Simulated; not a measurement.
# Pd12Tb4, r2SCAN: a self-consistent calculation at fixed positions

Program: an electronic-structure code (development build), plane waves with its own PAW datasets. The cell is a known structure type with other elements put in, at an estimated volume. It was generated, and needn't be a real material.

## Input

Lengths are in Å, energies in eV and positions fractional. Keys for the starting density, mixing and convergence are left out.

```yaml
crystal:
  lattice:
    - [2.949043, 5.10789, 0.0]
    - [-2.949043, 5.10789, 0.0]
    - [0.0, 0.0, 9.689939]
  atoms:
    - { symbol: Pd, position: [0.5, 0.5, 0.0] }
    - { symbol: Pd, position: [0.5, 0.0, 0.5] }
    - { symbol: Pd, position: [0.0, 0.5, 0.0] }
    - { symbol: Pd, position: [0.5, 0.5, 0.5] }
    - { symbol: Pd, position: [0.5, 0.0, 0.0] }
    - { symbol: Pd, position: [0.0, 0.5, 0.5] }
    - { symbol: Pd, position: [0.833, 0.833, 0.25] }
    - { symbol: Pd, position: [0.167, 0.666, 0.75] }
    - { symbol: Pd, position: [0.334, 0.833, 0.25] }
    - { symbol: Pd, position: [0.167, 0.167, 0.75] }
    - { symbol: Pd, position: [0.833, 0.334, 0.25] }
    - { symbol: Pd, position: [0.666, 0.167, 0.75] }
    - { symbol: Tb, position: [0.3333, 0.3334, 0.25] }
    - { symbol: Tb, position: [0.6666, 0.6667, 0.75] }
    - { symbol: Tb, position: [0.0, 0.0, 0.0] }
    - { symbol: Tb, position: [0.0, 0.0, 0.5] }
kpoints:
  mp_grid: { grid: [4, 4, 2], shift: [0.0, 0.0, 0.0] }
magnetization:
  spin_polarized: false
scf:
  occupations: { method: methfessel_paxton, width: 0.2178 }
hamiltonian:
  pseudopotentials: { kind: paw }
  xc: r2scan
basis:
  ecutwfc: 500
```

## Result

- Free energy: -123646.2987 eV per cell, -7727.8937 eV per atom (its zero depends on the PAW datasets)
- Energy extrapolated to zero smearing: -123646.3463 eV per cell
- Valence electrons: 292
- k-points at the start of the run: 20 (the crystal's symmetry wasn't imposed)
- Spin: not polarised

Electrons near each atom are the smooth valence density's integral over a sphere (radii in Å: Pd 1.40, Tb 1.40). The spheres may overlap, only waves up to 11 Å⁻¹ are summed, and the values aren't ionic charges.

| Atom | Electrons |
|---|---|
| Pd 1 | 17.29 |
| Pd 2 | 17.29 |
| Pd 3 | 17.29 |
| Pd 4 | 17.29 |
| Pd 5 | 17.29 |
| Pd 6 | 17.29 |
| Pd 7 | 17.28 |
| Pd 8 | 17.28 |
| Pd 9 | 17.28 |
| Pd 10 | 17.28 |
| Pd 11 | 17.28 |
| Pd 12 | 17.28 |
| Tb 13 | 16.85 |
| Tb 14 | 16.85 |
| Tb 15 | 16.85 |
| Tb 16 | 16.85 |

Long-wave Fourier components of the smooth valence density, as the integral over the cell of the density times exp(-iG·r), in electrons:

| h k l | d, Å | Re | Im |
|---|---|---|---|
| 0 1 0 | 5.108 | -0.08 | 0.00 |
| 1 0 0 | 5.108 | -0.08 | 0.00 |
| 1 1 0 | 5.108 | -0.07 | 0.00 |
| 0 1 1 | 4.519 | 0.19 | 0.01 |
| 0 1 -1 | 4.519 | -0.19 | -0.01 |
| 1 0 1 | 4.519 | 0.19 | -0.01 |
| 1 0 -1 | 4.519 | -0.19 | 0.01 |
| 1 1 1 | 4.519 | -0.18 | 0.00 |
| 1 1 -1 | 4.519 | 0.18 | 0.00 |
| 0 1 2 | 3.515 | -0.42 | 0.00 |
| 0 1 -2 | 3.515 | -0.42 | 0.00 |
| 1 0 2 | 3.515 | -0.42 | 0.00 |
| 1 0 -2 | 3.515 | -0.42 | 0.00 |
| 1 1 2 | 3.515 | -0.42 | 0.00 |

This state isn't known to be the ground state. Spin polarisation was switched off, and a magnetic state may lie much lower.
